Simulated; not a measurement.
# NaF6Li, a composed functional: a self-consistent calculation at fixed positions

Program: an electronic-structure code (development build), plane waves with its own PAW datasets. The cell is a known structure type with other elements put in, then strained and with its atoms displaced. It was generated, and needn't be a real material.

## Input

Lengths are in Å, energies in eV and positions fractional. Keys for the starting density, mixing and convergence are left out.

```yaml
crystal:
  lattice:
    - [-0.025344, 3.634216, 3.629401]
    - [3.618724, -0.009123, 3.61318]
    - [3.613179, 3.61245, -0.003579]
  atoms:
    - { symbol: Na, position: [0.50641, 0.503309, 0.491839] }
    - { symbol: F, position: [0.796267, 0.207674, 0.203535] }
    - { symbol: F, position: [0.20985, 0.802323, 0.201313] }
    - { symbol: F, position: [0.204775, 0.795093, 0.797923] }
    - { symbol: F, position: [0.793279, 0.212719, 0.801897] }
    - { symbol: F, position: [0.204652, 0.19657, 0.79536] }
    - { symbol: F, position: [0.802465, 0.799547, 0.202741] }
    - { symbol: Li, position: [0.990482, 0.008326, 0.006976] }
kpoints:
  mp_grid: { grid: [3, 3, 3], shift: [0, 0, 0] }
magnetization:
  spin_polarized: false
scf:
  occupations: { method: fermi_dirac }
hamiltonian:
  pseudopotentials: { kind: paw }
  xc:
    exchange: pbe
    correlation: pbe
    exx: [{ coeff: 0.172, omega: 0.526 }, { coeff: 0.037 }]
basis:
  ecutwfc: 420
```

## Result

The hybrid ran on the mesh above. Its free energy and density were then corrected to a 4×4×4 mesh, by adding the change that a PBE run showed between the two meshes.

- Free energy: -6523.3271 eV per cell, -815.4159 eV per atom (its zero depends on the PAW datasets)
- Valence electrons: 54
- k-points at the start of the run: 14
- Spin: not polarised

Electrons near each atom are the smooth valence density's integral over a sphere (radii in Å: Na 1.40, F 0.96, Li 1.40). The spheres may overlap, only waves up to 11 Å⁻¹ are summed, and the values aren't ionic charges.

| Atom | Electrons |
|---|---|
| Na 1 | 8.73 |
| F 2 | 6.57 |
| F 3 | 6.54 |
| F 4 | 6.52 |
| F 5 | 6.55 |
| F 6 | 6.54 |
| F 7 | 6.56 |
| Li 8 | 16.20 |

Long-wave Fourier components of the smooth valence density, as its integral over the cell times exp(-iG·r), in electrons:

| h k l | d, Å | Re | Im |
|---|---|---|---|
| 1 0 0 | 4.212 | 5.14 | 0.34 |
| 0 1 0 | 4.187 | 5.39 | -0.10 |
| 0 0 1 | 4.178 | 5.68 | -0.54 |
| 1 1 1 | 4.173 | 5.85 | -0.32 |
| 0 1 1 | 3.628 | 22.8 | -0.32 |
| 1 0 1 | 3.628 | 22.9 | 0.02 |
| 1 1 0 | 3.623 | 23.3 | -1.13 |
| 1 -1 0 | 2.576 | 1.25 | -0.61 |
| 1 0 -1 | 2.571 | 1.61 | -0.15 |
| 2 1 1 | 2.568 | 1.81 | 0.39 |
| 0 1 -1 | 2.559 | 1.79 | -0.25 |
| 1 2 1 | 2.557 | 1.80 | -1.32 |
| 1 1 2 | 2.555 | 1.69 | 0.91 |
| 1 -1 -1 | 2.197 | -6.23 | 0.62 |

This state isn't known to be the ground state.
